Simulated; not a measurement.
# LaBAl2Rh2, a composed functional: a self-consistent calculation at fixed positions

Program: an electronic-structure code (development build), plane waves with its own PAW datasets. The cell is a known structure type with other elements put in, then strained and with its atoms displaced. It was generated, and needn't be a real material.

## Input

Lengths are in Å, energies in eV and positions fractional. Keys for the starting density, mixing and convergence are left out.

```yaml
crystal:
  lattice:
    - [4.200797, 0.094649, -0.028727]
    - [0.094649, 4.083635, 0.044458]
    - [-0.038626, 0.059777, 5.889054]
  atoms:
    - { symbol: La, position: [0.005559, 0.045004, 0.472765] }
    - { symbol: B, position: [0.977806, 0.941733, 0.049054] }
    - { symbol: Al, position: [0.420776, 0.526517, 0.27931] }
    - { symbol: Al, position: [0.532053, 0.462855, 0.747309] }
    - { symbol: Rh, position: [0.988213, 0.46742, 0.970437] }
    - { symbol: Rh, position: [0.533707, 0.012548, 0.962562] }
kpoints:
  mp_grid: { grid: [4, 5, 3], shift: [0.0, 0.0, 0.5] }
magnetization:
  spin_polarized: false
scf:
  occupations: { method: cold, width: 0.1547 }
  lower_state_search: "off"
hamiltonian:
  pseudopotentials: { kind: paw }
  xc: { exchange: { b88: 0.12, rpbe: 0.88 }, correlation: pbe }
basis:
  ecutwfc: 420
```

## Result

- Free energy: -20324.5025 eV per cell, -3387.4171 eV per atom (its zero depends on the PAW datasets)
- Energy extrapolated to zero smearing: -20324.5014 eV per cell
- Valence electrons: 54
- k-points at the start of the run: 31
- Spin: not polarised

Electrons near each atom are the smooth valence density's integral over a sphere (radii in Å: La 1.40, B 1.15, Al 1.40, Rh 1.40). The spheres may overlap, only waves up to 11 Å⁻¹ are summed, and the values aren't ionic charges.

| Atom | Electrons |
|---|---|
| La 1 | 8.33 |
| B 2 | 3.16 |
| Al 3 | 2.14 |
| Al 4 | 2.70 |
| Rh 5 | 16.64 |
| Rh 6 | 16.65 |

Long-wave Fourier components of the smooth valence density, as its integral over the cell times exp(-iG·r), in electrons:

| h k l | d, Å | Re | Im |
|---|---|---|---|
| 0 0 1 | 5.888 | 23.1 | 4.16 |
| 1 0 0 | 4.197 | 6.12 | 3.51 |
| 0 1 0 | 4.080 | 5.49 | -4.85 |
| 1 0 -1 | 3.441 | -1.52 | 5.84 |
| 1 0 1 | 3.395 | -4.06 | 1.80 |
| 0 1 1 | 3.388 | -1.95 | -2.06 |
| 0 1 -1 | 3.320 | -3.74 | -0.74 |
| 1 1 0 | 2.995 | -14.7 | -0.15 |
| 0 0 2 | 2.944 | 22.9 | 9.34 |
| 1 -1 0 | 2.861 | -15.0 | 3.37 |
| 1 1 1 | 2.676 | -20.3 | -3.02 |
| 1 1 -1 | 2.663 | -20.0 | 6.15 |
| 1 -1 -1 | 2.598 | -19.8 | 6.05 |
| 1 -1 1 | 2.548 | -19.8 | -3.09 |

This state isn't known to be the ground state.
